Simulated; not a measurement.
# Mn6Ge6Zr, r2SCAN: a self-consistent calculation at fixed positions

Program: an electronic-structure code (development build), plane waves with its own PAW datasets. The cell is strained, with displaced atoms. It was generated, and needn't be a real material.

## Input

Lengths are in Å, energies in eV and positions fractional. Keys for the starting density, mixing and convergence are left out.

```yaml
crystal:
  lattice:
    - [2.677007, 4.397372, -0.122366]
    - [-2.697436, 4.409167, 0.072079]
    - [-0.306453, -0.045758, 7.906991]
  atoms:
    - { symbol: Mn, position: [0.488577, 0.479761, 0.257087] }
    - { symbol: Mn, position: [0.505913, 0.033244, 0.254766] }
    - { symbol: Mn, position: [0.997283, 0.473837, 0.2616] }
    - { symbol: Mn, position: [0.018198, 0.467465, 0.738255] }
    - { symbol: Mn, position: [0.496989, 0.02273, 0.75985] }
    - { symbol: Mn, position: [0.493284, 0.46863, 0.74083] }
    - { symbol: Ge, position: [0.311108, 0.335382, 0.514412] }
    - { symbol: Ge, position: [0.654896, 0.631252, 0.509353] }
    - { symbol: Zr, position: [0.01352, 0.001676, 0.495553] }
    - { symbol: Ge, position: [0.010985, 0.970582, 0.159581] }
    - { symbol: Ge, position: [0.038246, 0.994485, 0.816345] }
    - { symbol: Ge, position: [0.316743, 0.324609, 0.012468] }
    - { symbol: Ge, position: [0.664586, 0.65018, 0.993008] }
kpoints:
  mp_grid: { grid: [4, 4, 3], shift: [0.5, 0.0, 0.5] }
magnetization:
  spin_polarized: false
scf:
  occupations: { method: cold, width: 0.0105 }
  lower_state_search: "off"
hamiltonian:
  pseudopotentials: { kind: paw }
  xc: r2scan
basis:
  ecutwfc: 500
```

## Result

- Free energy: -53433.0059 eV per cell, -4110.2312 eV per atom (its zero depends on the PAW datasets)
- Energy extrapolated to zero smearing: -53433.0058 eV per cell
- Valence electrons: 186
- k-points at the start of the run: 24
- Spin: not polarised

Electrons near each atom are the smooth valence density's integral over a sphere (radii in Å: Mn 1.40, Ge 1.40, Zr 1.40). The spheres may overlap, only waves up to 11 Å⁻¹ are summed, and the values aren't ionic charges.

| Atom | Electrons |
|---|---|
| Mn 1 | 15.00 |
| Mn 2 | 14.88 |
| Mn 3 | 14.86 |
| Mn 4 | 15.03 |
| Mn 5 | 14.98 |
| Mn 6 | 15.12 |
| Ge 7 | 13.68 |
| Ge 8 | 13.41 |
| Zr 9 | 10.06 |
| Ge 10 | 13.02 |
| Ge 11 | 13.17 |
| Ge 12 | 13.31 |
| Ge 13 | 13.06 |

Long-wave Fourier components of the smooth valence density, as the integral over the cell of the density times exp(-iG·r), in electrons:

| h k l | d, Å | Re | Im |
|---|---|---|---|
| 0 0 1 | 7.890 | -1.32 | 2.12 |
| 0 1 0 | 4.591 | -19.3 | -13.2 |
| 1 0 0 | 4.570 | -15.5 | -8.61 |
| 1 1 0 | 4.403 | -15.3 | 1.15 |
| 1 0 -1 | 4.080 | -1.04 | 0.27 |
| 0 1 1 | 4.072 | 8.80 | 2.56 |
| 0 0 2 | 3.945 | -32.2 | -3.62 |
| 0 1 -1 | 3.872 | 6.61 | 2.07 |
| 1 1 -1 | 3.864 | -3.25 | 1.42 |
| 1 0 1 | 3.840 | 4.79 | -0.58 |
| 1 1 1 | 3.826 | 4.67 | 0.42 |
| 1 0 -2 | 3.095 | 0.60 | 3.72 |
| 0 1 2 | 3.082 | -6.84 | 11.1 |
| 1 1 -2 | 2.955 | -6.50 | -6.92 |

This state isn't known to be the ground state. Spin polarisation was switched off, and a magnetic state may lie much lower.
